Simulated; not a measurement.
# WSr2O6B, r2SCAN: a self-consistent calculation at fixed positions

Program: an electronic-structure code (development build), plane waves with its own PAW datasets. The cell is a known structure type with other elements put in, at an estimated volume. It was generated, and needn't be a real material.

## Input

Lengths are in Å, energies in eV and positions fractional. Keys for the starting density, mixing and convergence are left out.

```yaml
crystal:
  lattice:
    - [0.0, 3.973411, 3.973411]
    - [3.973411, 0.0, 3.973411]
    - [3.973411, 3.973411, 0.0]
  atoms:
    - { symbol: W, position: [0.0, 0.0, 0.0] }
    - { symbol: Sr, position: [0.25, 0.25, 0.25] }
    - { symbol: Sr, position: [0.75, 0.75, 0.75] }
    - { symbol: O, position: [0.75, 0.25, 0.25] }
    - { symbol: O, position: [0.25, 0.75, 0.25] }
    - { symbol: O, position: [0.25, 0.75, 0.75] }
    - { symbol: O, position: [0.75, 0.25, 0.75] }
    - { symbol: O, position: [0.25, 0.25, 0.75] }
    - { symbol: O, position: [0.75, 0.75, 0.25] }
    - { symbol: B, position: [0.5, 0.5, 0.5] }
kpoints:
  mp_grid: { grid: [4, 4, 4], shift: [0.0, 0.0, 0.0] }
magnetization:
  spin_polarized: false
scf:
  occupations: { method: fermi_dirac }
  lower_state_search: "off"
hamiltonian:
  pseudopotentials: { kind: paw }
  xc: r2scan
basis:
  ecutwfc: 500
```

## Result

- Free energy: -21081.2738 eV per cell, -2108.1274 eV per atom (its zero depends on the PAW datasets)
- Energy extrapolated to zero smearing: -21081.1897 eV per cell
- Valence electrons: 73
- k-points at the start of the run: 8
- Spin: not polarised

Electrons near each atom are the smooth valence density's integral over a sphere (radii in Å: W 1.40, Sr 1.40, O 0.95, B 1.15). The spheres may overlap, only waves up to 11 Å⁻¹ are summed, and the values aren't ionic charges.

| Atom | Electrons |
|---|---|
| W 1 | 13.00 |
| Sr 2 | 8.00 |
| Sr 3 | 8.00 |
| O 4 | 5.70 |
| O 5 | 5.70 |
| O 6 | 5.70 |
| O 7 | 5.70 |
| O 8 | 5.70 |
| O 9 | 5.70 |
| B 10 | 2.07 |

Long-wave Fourier components of the smooth valence density, as its integral over the cell times exp(-iG·r), in electrons:

| h k l | d, Å | Re | Im |
|---|---|---|---|
| 0 1 0 | 4.588 | 8.24 | 0.00 |
| 1 0 0 | 4.588 | 8.24 | 0.00 |
| 0 0 1 | 4.588 | 8.24 | 0.00 |
| 1 1 1 | 4.588 | 8.24 | 0.00 |
| 0 1 1 | 3.973 | 8.85 | 0.00 |
| 1 0 1 | 3.973 | 8.85 | 0.00 |
| 1 1 0 | 3.973 | 8.85 | 0.00 |
| 1 -1 0 | 2.810 | 7.35 | 0.00 |
| 0 1 -1 | 2.810 | 7.35 | 0.00 |
| 1 0 -1 | 2.810 | 7.35 | 0.00 |
| 1 2 1 | 2.810 | 7.35 | 0.00 |
| 2 1 1 | 2.810 | 7.35 | 0.00 |
| 1 1 2 | 2.810 | 7.35 | 0.00 |
| 0 2 1 | 2.396 | 4.77 | 0.00 |

This state isn't known to be the ground state.
